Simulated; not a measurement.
# Gd2PtSi4Al6, r2SCAN: a self-consistent calculation at fixed positions

Program: an electronic-structure code (development build), plane waves with its own PAW datasets. The cell is strained, with displaced atoms. It was generated, and needn't be a real material.

## Input

Lengths are in Å, energies in eV and positions fractional. Keys for the starting density, mixing and convergence are left out.

```yaml
crystal:
  lattice:
    - [4.306706, -0.021559, -0.070028]
    - [-2.172023, 3.670159, 0.062295]
    - [-2.445859, 1.359352, 17.784782]
  atoms:
    - { symbol: Gd, position: [0.440197, 0.577635, 0.309372] }
    - { symbol: Gd, position: [0.572729, 0.4272, 0.700841] }
    - { symbol: Pt, position: [0.990264, 0.982928, 0.994102] }
    - { symbol: Si, position: [0.122992, 0.86434, 0.409032] }
    - { symbol: Si, position: [0.865175, 0.154307, 0.588296] }
    - { symbol: Si, position: [0.732082, 0.265713, 0.204224] }
    - { symbol: Si, position: [0.280771, 0.752634, 0.803573] }
    - { symbol: Al, position: [0.819684, 0.209392, 0.437912] }
    - { symbol: Al, position: [0.177868, 0.801876, 0.553136] }
    - { symbol: Al, position: [0.680201, 0.306841, 0.046096] }
    - { symbol: Al, position: [0.298724, 0.651944, 0.957191] }
    - { symbol: Al, position: [0.060967, 0.962131, 0.146845] }
    - { symbol: Al, position: [0.945478, 0.06124, 0.847163] }
kpoints:
  mp_grid: { grid: [5, 5, 1], shift: [0.5, 0.5, 0.5] }
magnetization:
  spin_polarized: false
scf:
  occupations: { method: fermi_dirac, width: 0.0224 }
  lower_state_search: standard
hamiltonian:
  pseudopotentials: { kind: paw }
  xc: r2scan
basis:
  ecutwfc: 500
```

## Result

- Free energy: -37018.6036 eV per cell, -2847.5849 eV per atom (its zero depends on the PAW datasets)
- Energy extrapolated to zero smearing: -37018.5949 eV per cell
- Valence electrons: 88
- k-points at the start of the run: 13
- Spin: not polarised

Electrons near each atom are the smooth valence density's integral over a sphere (radii in Å: Gd 1.40, Pt 1.40, Si 1.40, Al 1.40). The spheres may overlap, only waves up to 11 Å⁻¹ are summed, and the values aren't ionic charges.

| Atom | Electrons |
|---|---|
| Gd 1 | 15.83 |
| Gd 2 | 15.79 |
| Pt 3 | 17.26 |
| Si 4 | 3.52 |
| Si 5 | 3.41 |
| Si 6 | 3.27 |
| Si 7 | 3.39 |
| Al 8 | 2.10 |
| Al 9 | 2.09 |
| Al 10 | 2.06 |
| Al 11 | 2.18 |
| Al 12 | 1.93 |
| Al 13 | 2.05 |

Long-wave Fourier components of the smooth valence density, as its integral over the cell times exp(-iG·r), in electrons:

| h k l | d, Å | Re | Im |
|---|---|---|---|
| 0 0 1 | 17.732 | 5.29 | 0.78 |
| 0 0 2 | 8.866 | -5.14 | 3.31 |
| 0 0 3 | 5.911 | 34.6 | -0.79 |
| 0 0 4 | 4.433 | 17.5 | 0.96 |
| 1 -1 -1 | 3.727 | -6.40 | -0.87 |
| 1 0 0 | 3.681 | -5.69 | 1.72 |
| 1 -1 0 | 3.673 | 22.9 | -1.01 |
| 1 0 -1 | 3.670 | 24.4 | 0.07 |
| 0 1 0 | 3.647 | -5.51 | 1.33 |
| 0 1 1 | 3.632 | 25.6 | 1.07 |
| 1 -1 -2 | 3.622 | 12.6 | -1.58 |
| 0 0 5 | 3.546 | -3.97 | 5.97 |
| 1 0 1 | 3.541 | 10.5 | 1.00 |
| 0 1 -1 | 3.515 | 9.52 | 0.80 |

This state isn't known to be the ground state.
